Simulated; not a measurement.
# Sc8Au8, r2SCAN: a self-consistent calculation at fixed positions

Program: an electronic-structure code (development build), plane waves with its own PAW datasets. The cell is a slab in vacuum. It was generated, and needn't be a real material.

## Input

Lengths are in Å, energies in eV and positions fractional. Keys for the starting density, mixing and convergence are left out.

```yaml
crystal:
  lattice:
    - [3.421743, 0.0, 0.0]
    - [0.076509, 3.395079, 0.0]
    - [0.0, 0.0, 43.32115215]
  atoms:
    - { symbol: Sc, position: [0.455241, 0.467643, 0.196209] }
    - { symbol: Sc, position: [0.448606, 0.515848, 0.27734347] }
    - { symbol: Sc, position: [0.613584, 0.51866, 0.36076539] }
    - { symbol: Sc, position: [0.420469, 0.463815, 0.43818107] }
    - { symbol: Sc, position: [0.489701, 0.487041, 0.52382542] }
    - { symbol: Sc, position: [0.53697, 0.617958, 0.6049617] }
    - { symbol: Sc, position: [0.524423, 0.419363, 0.67738526] }
    - { symbol: Sc, position: [0.404012, 0.439153, 0.75692222] }
    - { symbol: Au, position: [0.000233, 0.951208, 0.23952605] }
    - { symbol: Au, position: [0.002649, 0.002217, 0.32050701] }
    - { symbol: Au, position: [0.963755, 0.963233, 0.40443554] }
    - { symbol: Au, position: [0.028784, 0.015624, 0.47923686] }
    - { symbol: Au, position: [0.99151, 0.940656, 0.55510469] }
    - { symbol: Au, position: [0.000774, 0.07641, 0.63229369] }
    - { symbol: Au, position: [0.989827, 0.970516, 0.71398355] }
    - { symbol: Au, position: [0.041859, 0.995758, 0.803791] }
kpoints:
  mp_grid: { grid: [5, 5, 1], shift: [0.5, 0.5, 0.0] }
magnetization:
  spin_polarized: false
scf:
  occupations: { method: fermi_dirac }
  lower_state_search: "off"
hamiltonian:
  pseudopotentials: { kind: paw }
  xc: r2scan
efield:
  axis: 3
  dipole_correction: true
basis:
  ecutwfc: 500
```

## Result

- Free energy: -122441.8336 eV per cell, -7652.6146 eV per atom (its zero depends on the PAW datasets)
- Energy extrapolated to zero smearing: -122441.5761 eV per cell
- Valence electrons: 240
- k-points at the start of the run: 13
- Spin: not polarised

Electrons near each atom are the smooth valence density's integral over a sphere (radii in Å: Sc 1.40, Au 1.40). The spheres may overlap, only waves up to 11 Å⁻¹ are summed, and the values aren't ionic charges.

| Atom | Electrons |
|---|---|
| Sc 1 | 9.27 |
| Sc 2 | 9.43 |
| Sc 3 | 9.45 |
| Sc 4 | 9.53 |
| Sc 5 | 9.52 |
| Sc 6 | 9.67 |
| Sc 7 | 9.50 |
| Sc 8 | 9.32 |
| Au 9 | 17.93 |
| Au 10 | 17.91 |
| Au 11 | 18.01 |
| Au 12 | 17.89 |
| Au 13 | 17.99 |
| Au 14 | 18.11 |
| Au 15 | 17.96 |
| Au 16 | 17.71 |

Long-wave Fourier components of the smooth valence density, as its integral over the cell times exp(-iG·r), in electrons:

| h k l | d, Å | Re | Im |
|---|---|---|---|
| 0 0 1 | 43.321 | -109 | 3.01 |
| 0 0 2 | 21.661 | -41.6 | 1.11 |
| 0 0 3 | 14.440 | 7.71 | 2.00 |
| 0 0 4 | 10.830 | 24.8 | -2.13 |
| 0 0 5 | 8.664 | 15.3 | -8.34 |
| 0 0 6 | 7.220 | -7.17 | 2.52 |
| 0 0 7 | 6.189 | -11.8 | 9.05 |
| 0 0 8 | 5.415 | -9.67 | 2.71 |
| 0 0 9 | 4.814 | 2.90 | -1.54 |
| 0 0 10 | 4.332 | 13.0 | -26.8 |
| 0 0 11 | 3.938 | 9.90 | 17.3 |
| 0 0 12 | 3.610 | -16.6 | 31.2 |
| 1 0 0 | 3.421 | 52.7 | -6.20 |
| 1 0 1 | 3.410 | -21.1 | 3.35 |

This state isn't known to be the ground state.
